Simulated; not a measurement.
# LaFe2O4, r2SCAN +U: a self-consistent calculation at fixed positions

Program: an electronic-structure code (development build), plane waves with its own PAW datasets. The cell is a known structure type with other elements put in, then strained and with its atoms displaced. It was generated, and needn't be a real material.

## Input

Lengths are in Å, energies in eV and positions fractional. Keys for the starting density, mixing and convergence are left out.

```yaml
crystal:
  lattice:
    - [3.528637, 0.017431, 0.031282]
    - [-1.749222, 3.116674, 0.021064]
    - [-1.683673, 1.135524, 8.58005]
  atoms:
    - { symbol: La, position: [0.023173, 0.026466, 0.009867], spin: 0.0 }
    - { symbol: Fe, position: [0.216779, 0.840056, 0.631434], spin: 4.0 }
    - { symbol: Fe, position: [0.707922, 0.115468, 0.349621], spin: -4.0 }
    - { symbol: O, position: [0.249317, 0.709641, 0.891303], spin: 0.0 }
    - { symbol: O, position: [0.713819, 0.28389, 0.116327], spin: 0.0 }
    - { symbol: O, position: [0.075927, 0.870546, 0.364493], spin: 0.0 }
    - { symbol: O, position: [0.816286, 0.065159, 0.593659], spin: 0.0 }
kpoints:
  mp_grid: { grid: [6, 6, 2], shift: [0.5, 0.0, 0.0] }
magnetization:
  spin_polarized: true
scf:
  occupations: { method: cold, width: 0.0182 }
hamiltonian:
  pseudopotentials: { kind: paw }
  xc: r2scan
  hubbard:
    projectors: all-electron-ortho-atomic
    sites: [{ species: Fe, l: d, u_eff: 3.49 }]
basis:
  ecutwfc: 500
```

## Result

- Free energy: -17511.8895 eV per cell, -2501.6985 eV per atom (its zero depends on the PAW datasets)
- Energy extrapolated to zero smearing: -17511.8895 eV per cell
- Valence electrons: 67
- k-points at the start of the run: 36
- Spin: collinear
- Total spin moment of the cell: about -1.0 μB

Electrons near each atom are the smooth valence density's integral over a sphere (radii in Å: La 1.40, Fe 1.40, O 0.95). The spheres may overlap, only waves up to 11 Å⁻¹ are summed, and the values aren't ionic charges. The spin moments are the program's own, from other spheres that don't overlap.

| Atom | Electrons | Spin moment, μB |
|---|---|---|
| La 1 | 8.66 | -0.01 |
| Fe 2 | 15.50 | 3.27 |
| Fe 3 | 15.53 | -3.83 |
| O 4 | 5.78 | 0.00 |
| O 5 | 5.84 | -0.16 |
| O 6 | 5.75 | -0.26 |
| O 7 | 5.76 | -0.01 |

Long-wave Fourier components of the smooth valence density, as its integral over the cell times exp(-iG·r), in electrons:

| h k l | d, Å | Re | Im |
|---|---|---|---|
| 0 0 1 | 8.581 | -9.33 | -2.96 |
| 0 0 2 | 4.290 | 4.37 | -1.33 |
| 0 1 0 | 3.093 | 24.2 | 2.94 |
| 1 0 0 | 3.073 | 8.69 | 0.99 |
| 0 1 1 | 3.053 | -27.7 | -6.12 |
| 1 -1 -1 | 3.037 | 4.85 | 0.09 |
| 1 0 -1 | 2.982 | -19.6 | -4.16 |
| 1 -1 0 | 2.979 | -20.6 | -2.41 |
| 0 0 3 | 2.860 | 22.4 | 5.05 |
| 1 0 1 | 2.811 | 17.1 | 0.83 |
| 0 1 -1 | 2.785 | 2.82 | -0.56 |
| 1 -1 -2 | 2.760 | 13.4 | 1.33 |
| 0 1 2 | 2.700 | 3.90 | 0.76 |
| 1 -1 1 | 2.635 | 9.49 | 0.76 |

This state isn't known to be the ground state.
